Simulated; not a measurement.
# Mn2P2, a composed functional: a self-consistent calculation at fixed positions

Program: an electronic-structure code (development build), plane waves with its own PAW datasets. The cell is a known structure type with other elements put in, at an estimated volume. It was generated, and needn't be a real material.

## Input

Lengths are in Å, energies in eV and positions fractional. Keys for the starting density, mixing and convergence are left out.

```yaml
crystal:
  lattice:
    - [1.764832, 3.056774, 0.0]
    - [-1.764832, 3.056774, 0.0]
    - [0.0, 0.0, 5.41437]
  atoms:
    - { symbol: Mn, position: [0.0, 0.0, 0.0] }
    - { symbol: Mn, position: [0.0, 0.0, 0.5] }
    - { symbol: P, position: [0.33333, 0.33334, 0.25] }
    - { symbol: P, position: [0.66666, 0.66667, 0.75] }
kpoints:
  mp_grid: { grid: [4, 4, 2], shift: [0, 0, 0] }
magnetization:
  spin_polarized: false
scf:
  occupations: { method: fermi_dirac }
hamiltonian:
  pseudopotentials: { kind: paw }
  xc:
    exchange: pbe
    correlation: pbe
    exx: { coeff: 0.191, omega: 0.305 }
basis:
  ecutwfc: 420
```

## Result

The hybrid ran on the mesh above. Its free energy and density were then corrected to a 6×6×4 mesh, by adding the change that a PBE run showed between the two meshes.

- Free energy: -9306.2010 eV per cell, -2326.5503 eV per atom (its zero depends on the PAW datasets)
- Valence electrons: 40
- k-points at the start of the run: 8
- Spin: not polarised

Electrons near each atom are the smooth valence density's integral over a sphere (radii in Å: Mn 1.40, P 1.39). The spheres may overlap, only waves up to 11 Å⁻¹ are summed, and the values aren't ionic charges.

| Atom | Electrons |
|---|---|
| Mn 1 | 14.73 |
| Mn 2 | 14.73 |
| P 3 | 4.65 |
| P 4 | 4.65 |

Long-wave Fourier components of the smooth valence density, as the integral over the cell of the density times exp(-iG·r), in electrons:

| h k l | d, Å | Re | Im |
|---|---|---|---|
| 1 1 0 | 3.057 | 19.2 | 0.00 |
| 0 1 0 | 3.057 | 19.2 | 0.00 |
| 1 0 0 | 3.057 | 19.2 | 0.00 |
| 0 0 2 | 2.707 | 16.7 | 0.00 |
| 1 1 1 | 2.662 | 2.15 | 0.00 |
| 1 1 -1 | 2.662 | -2.15 | 0.00 |
| 0 1 1 | 2.662 | -2.15 | 0.00 |
| 0 1 -1 | 2.662 | 2.15 | 0.00 |
| 1 0 1 | 2.662 | -2.15 | 0.00 |
| 1 0 -1 | 2.662 | 2.15 | 0.00 |
| 0 1 2 | 2.027 | 15.4 | 0.00 |
| 0 1 -2 | 2.027 | 15.4 | 0.00 |
| 1 0 2 | 2.027 | 15.4 | 0.00 |
| 1 0 -2 | 2.027 | 15.4 | 0.00 |

This state isn't known to be the ground state. Spin polarisation was switched off, and a magnetic state may lie much lower.
